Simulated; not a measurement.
# Pd4Lu4Sb2, revPBE: a self-consistent calculation at fixed positions

Program: an electronic-structure code (development build), plane waves with its own PAW datasets. The cell is a known structure type with other elements put in, then strained and with its atoms displaced. It was generated, and needn't be a real material.

## Input

Lengths are in Å, energies in eV and positions fractional. Keys for the starting density, mixing and convergence are left out.

```yaml
crystal:
  lattice:
    - [7.743719, 0.073487, -0.014686]
    - [0.073487, 7.320469, -0.128646]
    - [-0.006796, -0.05953, 3.662197]
  atoms:
    - { symbol: Pd, position: [0.336465, 0.909784, 0.002362] }
    - { symbol: Pd, position: [0.141527, 0.370605, 0.024228] }
    - { symbol: Pd, position: [0.653245, 0.153259, 0.033614] }
    - { symbol: Pd, position: [0.887484, 0.630291, 0.027441] }
    - { symbol: Lu, position: [0.202476, 0.679666, 0.47703] }
    - { symbol: Lu, position: [0.319157, 0.172314, 0.446315] }
    - { symbol: Lu, position: [0.835502, 0.336591, 0.451151] }
    - { symbol: Lu, position: [0.694213, 0.884276, 0.493964] }
    - { symbol: Sb, position: [0.028861, 0.983775, 0.050736] }
    - { symbol: Sb, position: [0.485231, 0.486899, 0.942539] }
kpoints:
  mp_grid: { grid: [3, 3, 5], shift: [0.0, 0.5, 0.5] }
magnetization:
  spin_polarized: false
scf:
  occupations: { method: fermi_dirac }
  lower_state_search: "off"
hamiltonian:
  pseudopotentials: { kind: paw }
  xc: revpbe
basis:
  ecutwfc: 420
```

## Result

- Free energy: -99865.6060 eV per cell, -9986.5606 eV per atom (its zero depends on the PAW datasets)
- Energy extrapolated to zero smearing: -99865.5057 eV per cell
- Valence electrons: 202
- k-points at the start of the run: 23
- Spin: not polarised

Electrons near each atom are the smooth valence density's integral over a sphere (radii in Å: Pd 1.40, Lu 1.40, Sb 1.40). The spheres may overlap, only waves up to 11 Å⁻¹ are summed, and the values aren't ionic charges.

| Atom | Electrons |
|---|---|
| Pd 1 | 17.68 |
| Pd 2 | 17.52 |
| Pd 3 | 17.57 |
| Pd 4 | 17.38 |
| Lu 5 | 22.98 |
| Lu 6 | 23.16 |
| Lu 7 | 23.03 |
| Lu 8 | 22.89 |
| Sb 9 | 13.32 |
| Sb 10 | 13.15 |

Long-wave Fourier components of the smooth valence density, as its integral over the cell times exp(-iG·r), in electrons:

| h k l | d, Å | Re | Im |
|---|---|---|---|
| 1 0 0 | 7.743 | 5.90 | -7.96 |
| 0 1 0 | 7.316 | 6.95 | -8.35 |
| 1 1 0 | 5.370 | -15.3 | 7.75 |
| 1 -1 0 | 5.267 | -26.0 | -4.56 |
| 2 0 0 | 3.871 | -44.4 | 6.16 |
| 0 0 1 | 3.661 | -1.74 | -22.6 |
| 0 2 0 | 3.658 | -9.61 | 8.56 |
| 2 1 0 | 3.450 | -3.06 | -9.98 |
| 2 -1 0 | 3.395 | -22.4 | -7.73 |
| 1 2 0 | 3.333 | -25.6 | 8.12 |
| 0 1 -1 | 3.319 | 4.28 | 3.21 |
| 1 0 -1 | 3.313 | 3.96 | 4.55 |
| 1 0 1 | 3.305 | 2.15 | -12.3 |
| 1 -2 0 | 3.283 | 14.2 | 0.44 |

This state isn't known to be the ground state.
